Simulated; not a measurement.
# AuNa2, r2SCAN with spin-orbit coupling: a self-consistent calculation at fixed positions

Program: an electronic-structure code (development build), plane waves with its own PAW datasets. The cell is a known structure type with other elements put in, then strained and with its atoms displaced. It was generated, and needn't be a real material.

## Input

Lengths are in Å, energies in eV and positions fractional. Keys for the starting density, mixing and convergence are left out.

```yaml
crystal:
  lattice:
    - [-0.007237, 3.368592, 3.369095]
    - [3.394787, -0.002484, 3.364341]
    - [3.385513, 3.354565, 0.006789]
  atoms:
    - { symbol: Au, position: [0.957942, 0.056197, 0.983118] }
    - { symbol: Na, position: [0.238687, 0.283287, 0.251243] }
    - { symbol: Na, position: [0.834681, 0.645917, 0.720145] }
kpoints:
  mp_grid: { grid: [5, 5, 5], shift: [0.0, 0.5, 0.0] }
magnetization:
  noncollinear: true
  spin_orbit: true
scf:
  occupations: { method: fermi_dirac, width: 0.0678 }
hamiltonian:
  pseudopotentials: { kind: paw_fr }
  xc: r2scan
basis:
  ecutwfc: 500
```

## Result

- Free energy: -16115.3114 eV per cell, -5371.7705 eV per atom (its zero depends on the PAW datasets)
- Energy extrapolated to zero smearing: -16115.2975 eV per cell
- Valence electrons: 37
- k-points at the start of the run: 63
- Spin: spinor wavefunctions, with every site's spin moment under 0.01 μB

Electrons near each atom are the smooth valence density's integral over a sphere (radii in Å: Au 1.40, Na 1.40). The spheres may overlap, only waves up to 11 Å⁻¹ are summed, and the values aren't ionic charges.

| Atom | Electrons |
|---|---|
| Au 1 | 17.91 |
| Na 2 | 8.35 |
| Na 3 | 8.54 |

Long-wave Fourier components of the smooth valence density, as its integral over the cell times exp(-iG·r), in electrons:

| h k l | d, Å | Re | Im |
|---|---|---|---|
| 1 0 0 | 3.905 | 17.9 | 2.75 |
| 0 1 0 | 3.898 | 7.44 | -6.33 |
| 1 1 1 | 3.894 | 17.5 | 0.51 |
| 0 0 1 | 3.884 | 12.7 | 1.38 |
| 0 1 1 | 3.394 | 1.18 | -6.87 |
| 1 1 0 | 3.363 | -0.86 | -1.06 |
| 1 0 1 | 3.363 | -1.40 | 6.59 |
| 1 -1 0 | 2.395 | 15.5 | 1.45 |
| 1 2 1 | 2.390 | 17.7 | -0.23 |
| 1 0 -1 | 2.388 | 19.5 | -2.03 |
| 1 1 2 | 2.383 | 20.2 | 3.06 |
| 2 1 1 | 2.382 | 20.6 | 0.77 |
| 0 1 -1 | 2.374 | 19.3 | -2.58 |
| 1 -1 -1 | 2.046 | -0.50 | 7.74 |

This state isn't known to be the ground state.
